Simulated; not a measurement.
# O8As2H4Rb2, PBE: a self-consistent calculation at fixed positions

Program: an electronic-structure code (development build), plane waves with its own PAW datasets. The cell is a known structure type with other elements put in, at an estimated volume. It was generated, and needn't be a real material.

## Input

Lengths are in Å, energies in eV and positions fractional. Keys for the starting density, mixing and convergence are left out.

```yaml
crystal:
  lattice:
    - [0.0, 5.459548, 3.70484]
    - [0.0, -5.459548, 3.70484]
    - [5.52503, 0.0, -3.70484]
  atoms:
    - { symbol: O, position: [0.2758, 0.0476, 0.0566] }
    - { symbol: O, position: [0.991, 0.2192, 0.9434] }
    - { symbol: O, position: [0.9692, 0.241, 0.4434] }
    - { symbol: O, position: [0.7976, 0.5258, 0.5566] }
    - { symbol: As, position: [0.0, 0.0, 0.0] }
    - { symbol: As, position: [0.75, 0.25, 0.5] }
    - { symbol: H, position: [0.2784, 0.915, 0.9128] }
    - { symbol: H, position: [0.0022, 0.3656, 0.0872] }
    - { symbol: H, position: [0.1156, 0.2522, 0.5872] }
    - { symbol: H, position: [0.665, 0.5284, 0.4128] }
    - { symbol: Rb, position: [0.5165, 0.5165, 0.0] }
    - { symbol: Rb, position: [0.2665, 0.7665, 0.5] }
    - { symbol: O, position: [0.9748, 0.0312, 0.2292] }
    - { symbol: O, position: [0.802, 0.7456, 0.7708] }
    - { symbol: O, position: [0.4956, 0.052, 0.2708] }
    - { symbol: O, position: [0.7812, 0.2248, 0.7292] }
kpoints:
  mp_grid: { grid: [4, 4, 3], shift: [0.5, 0.5, 0.0] }
magnetization:
  spin_polarized: false
scf:
  occupations: { method: fermi_dirac }
  lower_state_search: "off"
hamiltonian:
  pseudopotentials: { kind: paw }
  xc: pbe
basis:
  ecutwfc: 420
```

## Result

- Free energy: -20828.0018 eV per cell, -1301.7501 eV per atom (its zero depends on the PAW datasets)
- Energy extrapolated to zero smearing: -20827.9708 eV per cell
- Valence electrons: 100
- k-points at the start of the run: 16
- Spin: not polarised

Electrons near each atom are the smooth valence density's integral over a sphere (radii in Å: O 0.95, As 1.40, H 0.66, Rb 1.40). The spheres may overlap, only waves up to 11 Å⁻¹ are summed, and the values aren't ionic charges.

| Atom | Electrons |
|---|---|
| O 1 | 6.01 |
| O 2 | 6.01 |
| O 3 | 6.01 |
| O 4 | 6.01 |
| As 5 | 18.82 |
| As 6 | 18.82 |
| H 7 | 0.80 |
| H 8 | 0.80 |
| H 9 | 0.80 |
| H 10 | 0.80 |
| Rb 11 | 7.46 |
| Rb 12 | 7.46 |
| O 13 | 6.02 |
| O 14 | 6.02 |
| O 15 | 6.02 |
| O 16 | 6.02 |

Long-wave Fourier components of the smooth valence density, as its integral over the cell times exp(-iG·r), in electrons:

| h k l | d, Å | Re | Im |
|---|---|---|---|
| 0 1 0 | 5.361 | 19.0 | -20.6 |
| 0 1 -1 | 5.361 | 20.6 | 19.0 |
| 1 0 0 | 5.361 | 20.6 | 19.0 |
| 1 0 -1 | 5.361 | 19.0 | -20.6 |
| 1 -1 1 | 3.883 | 37.5 | 0.00 |
| 1 -1 -1 | 3.883 | 37.5 | 0.00 |
| 0 1 1 | 3.157 | 11.5 | -4.80 |
| 0 1 -2 | 3.157 | -4.80 | -11.5 |
| 1 0 1 | 3.157 | -4.80 | -11.5 |
| 1 0 -2 | 3.157 | 11.5 | -4.80 |
| 1 -2 0 | 3.133 | -6.74 | -13.7 |
| 1 -2 1 | 3.133 | 13.7 | -6.74 |
| 2 -1 0 | 3.133 | 13.7 | 6.74 |
| 2 -1 -1 | 3.133 | -6.74 | 13.7 |

This state isn't known to be the ground state.
